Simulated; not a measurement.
# W2Cr2O8, PBE +U: a self-consistent calculation at fixed positions

Program: an electronic-structure code (development build), plane waves with its own PAW datasets. The cell is a known structure type with other elements put in, at an estimated volume. It was generated, and needn't be a real material.

## Input

Lengths are in Å, energies in eV and positions fractional. Keys for the starting density, mixing and convergence are left out.

```yaml
crystal:
  lattice:
    - [4.56519304, 0.0, 0.0]
    - [0.01532835, 5.48886562, 0.0]
    - [0.27940981, -0.04445624, 4.99742917]
  atoms:
    - { symbol: W, position: [0.0, 0.1867, 0.25], spin: 1.0 }
    - { symbol: W, position: [0.0, 0.8133, 0.75], spin: -1.0 }
    - { symbol: Cr, position: [0.5, 0.6701, 0.25], spin: 3.0 }
    - { symbol: Cr, position: [0.5, 0.3299, 0.75], spin: -3.0 }
    - { symbol: O, position: [0.253, 0.397, 0.3852] }
    - { symbol: O, position: [0.747, 0.397, 0.1148] }
    - { symbol: O, position: [0.747, 0.603, 0.6148] }
    - { symbol: O, position: [0.253, 0.603, 0.8852] }
    - { symbol: O, position: [0.226, 0.897, 0.4263] }
    - { symbol: O, position: [0.774, 0.897, 0.0737] }
    - { symbol: O, position: [0.774, 0.103, 0.5737] }
    - { symbol: O, position: [0.226, 0.103, 0.9263] }
kpoints:
  mp_grid: { grid: [4, 4, 4], shift: [0.0, 0.5, 0.0] }
magnetization:
  spin_polarized: true
scf:
  occupations: { method: fermi_dirac, width: 0.0707 }
hamiltonian:
  pseudopotentials: { kind: paw }
  xc: pbe
  hubbard:
    projectors: all-electron-ortho-atomic
    sites: [{ species: Cr, l: d, u_eff: 3.34 }]
basis:
  ecutwfc: 420
```

## Result

- Free energy: -32064.4209 eV per cell, -2672.0351 eV per atom (its zero depends on the PAW datasets)
- Energy extrapolated to zero smearing: -32064.4159 eV per cell
- Valence electrons: 104
- k-points at the start of the run: 32
- Spin: collinear
- Total spin moment of the cell: about 0.0 μB

Electrons near each atom are the smooth valence density's integral over a sphere (radii in Å: W 1.40, Cr 1.40, O 0.95). The spheres may overlap, only waves up to 11 Å⁻¹ are summed, and the values aren't ionic charges. The spin moments are the program's own, from other spheres that don't overlap.

| Atom | Electrons | Spin moment, μB |
|---|---|---|
| W 1 | 13.64 | -0.04 |
| W 2 | 13.64 | 0.04 |
| Cr 3 | 13.87 | 2.84 |
| Cr 4 | 13.87 | -2.84 |
| O 5 | 5.84 | -0.01 |
| O 6 | 5.84 | -0.01 |
| O 7 | 5.84 | 0.01 |
| O 8 | 5.84 | 0.01 |
| O 9 | 5.84 | -0.01 |
| O 10 | 5.84 | -0.01 |
| O 11 | 5.84 | 0.01 |
| O 12 | 5.84 | 0.01 |

Long-wave Fourier components of the smooth valence density, as its integral over the cell times exp(-iG·r), in electrons:

| h k l | d, Å | Re | Im |
|---|---|---|---|
| 0 1 0 | 5.489 | -3.06 | 0.00 |
| 1 0 0 | 4.558 | 0.04 | 0.00 |
| 0 1 -1 | 3.712 | 0.22 | 0.00 |
| 0 1 1 | 3.679 | -0.18 | 0.00 |
| 1 1 0 | 3.512 | 18.8 | 0.00 |
| 1 -1 0 | 3.501 | 18.8 | 0.00 |
| 1 -1 1 | 2.935 | 29.5 | 0.00 |
| 1 1 1 | 2.925 | -29.4 | 0.00 |
| 1 1 -1 | 2.824 | 25.8 | 0.00 |
| 1 -1 -1 | 2.804 | -25.7 | 0.00 |
| 0 2 0 | 2.744 | -9.39 | 0.00 |
| 0 0 2 | 2.499 | -16.5 | 0.00 |
| 0 2 -1 | 2.415 | 5.14 | 0.00 |
| 0 2 1 | 2.397 | -5.09 | 0.00 |

This state isn't known to be the ground state.
